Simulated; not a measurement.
# PrV2, PBE: a self-consistent calculation at fixed positions

Program: an electronic-structure code (development build), plane waves with its own PAW datasets. The cell is a known structure type with other elements put in, then strained and with its atoms displaced. It was generated, and needn't be a real material.

## Input

Lengths are in Å, energies in eV and positions fractional. Keys for the starting density, mixing and convergence are left out.

```yaml
crystal:
  lattice:
    - [2.636592, 4.565625, 0.120822]
    - [-2.537612, 4.508478, 0.052863]
    - [0.064811, 0.095632, 4.953617]
  atoms:
    - { symbol: Pr, position: [0.983176, 0.992927, 0.972752] }
    - { symbol: V, position: [0.329787, 0.302976, 0.497744] }
    - { symbol: V, position: [0.685375, 0.649579, 0.497308] }
kpoints:
  mp_grid: { grid: [4, 4, 4], shift: [0.5, 0.0, 0.5] }
magnetization:
  spin_polarized: false
scf:
  occupations: { method: fermi_dirac, width: 0.1198 }
  lower_state_search: "off"
hamiltonian:
  pseudopotentials: { kind: paw }
  xc: pbe
basis:
  ecutwfc: 420
```

## Result

- Free energy: -12752.8403 eV per cell, -4250.9468 eV per atom (its zero depends on the PAW datasets)
- Energy extrapolated to zero smearing: -12752.2810 eV per cell
- Valence electrons: 39
- k-points at the start of the run: 32
- Spin: not polarised

Electrons near each atom are the smooth valence density's integral over a sphere (radii in Å: Pr 1.40, V 1.40). The spheres may overlap, only waves up to 11 Å⁻¹ are summed, and the values aren't ionic charges.

| Atom | Electrons |
|---|---|
| Pr 1 | 10.21 |
| V 2 | 11.58 |
| V 3 | 11.58 |

Long-wave Fourier components of the smooth valence density, as its integral over the cell times exp(-iG·r), in electrons:

| h k l | d, Å | Re | Im |
|---|---|---|---|
| 0 0 1 | 4.950 | -12.6 | 1.24 |
| 1 0 0 | 4.534 | -0.61 | 1.34 |
| 1 1 0 | 4.534 | -3.90 | 0.02 |
| 0 1 0 | 4.452 | -1.04 | -1.05 |
| 1 0 1 | 3.415 | 14.1 | 1.53 |
| 1 1 1 | 3.408 | 16.7 | 3.29 |
| 0 1 -1 | 3.316 | 14.3 | 0.29 |
| 0 1 1 | 3.305 | 14.2 | 2.68 |
| 1 1 -1 | 3.282 | 16.6 | 0.76 |
| 1 0 -1 | 3.276 | 13.8 | -0.90 |
| 2 1 0 | 2.634 | 19.0 | 1.96 |
| 1 -1 0 | 2.586 | 18.7 | -2.55 |
| 1 2 0 | 2.586 | 18.4 | 4.44 |
| 0 0 2 | 2.475 | 18.3 | 1.82 |

This state isn't known to be the ground state.
